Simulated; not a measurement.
# Cs2Pd2Hf2S6, r2SCAN: a self-consistent calculation at fixed positions

Program: an electronic-structure code (development build), plane waves with its own PAW datasets. The cell is a known structure type with other elements put in, then strained and with its atoms displaced. It was generated, and needn't be a real material.

## Input

Lengths are in Å, energies in eV and positions fractional. Keys for the starting density, mixing and convergence are left out.

```yaml
crystal:
  lattice:
    - [3.73829, -0.005634, 0.031522]
    - [1.879763, -7.138839, 0.061806]
    - [-0.08282, 0.064189, -9.903961]
  atoms:
    - { symbol: Cs, position: [0.671777, 0.519882, 0.800256] }
    - { symbol: Cs, position: [0.196955, 0.528247, 0.240502] }
    - { symbol: Pd, position: [0.487172, 0.047193, 0.759706] }
    - { symbol: Pd, position: [0.52784, 0.930737, 0.251188] }
    - { symbol: Hf, position: [0.038736, 0.005128, 0.013439] }
    - { symbol: Hf, position: [0.99162, 0.001862, 0.494086] }
    - { symbol: S, position: [0.087287, 0.862485, 0.764282] }
    - { symbol: S, position: [0.939907, 0.172872, 0.235625] }
    - { symbol: S, position: [0.357994, 0.246469, 0.964563] }
    - { symbol: S, position: [0.663283, 0.745662, 0.456243] }
    - { symbol: S, position: [0.631286, 0.792621, 0.054725] }
    - { symbol: S, position: [0.36279, 0.2423, 0.554228] }
kpoints:
  mp_grid: { grid: [5, 3, 2], shift: [0.0, 0.0, 0.5] }
magnetization:
  spin_polarized: false
scf:
  occupations: { method: fermi_dirac }
  lower_state_search: "off"
hamiltonian:
  pseudopotentials: { kind: paw }
  xc: r2scan
basis:
  ecutwfc: 500
```

## Result

- Free energy: -62258.0779 eV per cell, -5188.1732 eV per atom (its zero depends on the PAW datasets)
- Energy extrapolated to zero smearing: -62257.9608 eV per cell
- Valence electrons: 142
- k-points at the start of the run: 15
- Spin: not polarised

Electrons near each atom are the smooth valence density's integral over a sphere (radii in Å: Cs 1.40, Pd 1.40, Hf 1.40, S 1.32). The spheres may overlap, only waves up to 11 Å⁻¹ are summed, and the values aren't ionic charges.

| Atom | Electrons |
|---|---|
| Cs 1 | 6.77 |
| Cs 2 | 6.78 |
| Pd 3 | 17.55 |
| Pd 4 | 17.62 |
| Hf 5 | 24.12 |
| Hf 6 | 23.74 |
| S 7 | 5.60 |
| S 8 | 5.43 |
| S 9 | 5.50 |
| S 10 | 5.43 |
| S 11 | 5.80 |
| S 12 | 5.40 |

Long-wave Fourier components of the smooth valence density, as its integral over the cell times exp(-iG·r), in electrons:

| h k l | d, Å | Re | Im |
|---|---|---|---|
| 0 0 1 | 9.902 | 4.88 | -3.76 |
| 0 1 0 | 7.136 | 71.5 | 2.41 |
| 0 1 -1 | 5.825 | -9.11 | 0.21 |
| 0 1 1 | 5.754 | 9.41 | -2.19 |
| 0 0 2 | 4.951 | 8.80 | 1.34 |
| 0 1 -2 | 4.093 | 21.0 | -0.90 |
| 0 1 2 | 4.043 | 17.9 | -6.90 |
| 1 1 0 | 3.618 | 7.24 | -5.23 |
| 1 0 0 | 3.613 | 8.61 | -3.04 |
| 0 2 0 | 3.568 | 49.5 | 0.31 |
| 1 1 -1 | 3.420 | 3.82 | -6.77 |
| 1 0 -1 | 3.409 | -3.53 | 0.08 |
| 1 0 1 | 3.380 | 0.35 | -10.8 |
| 1 1 1 | 3.377 | -5.14 | -5.92 |

This state isn't known to be the ground state.
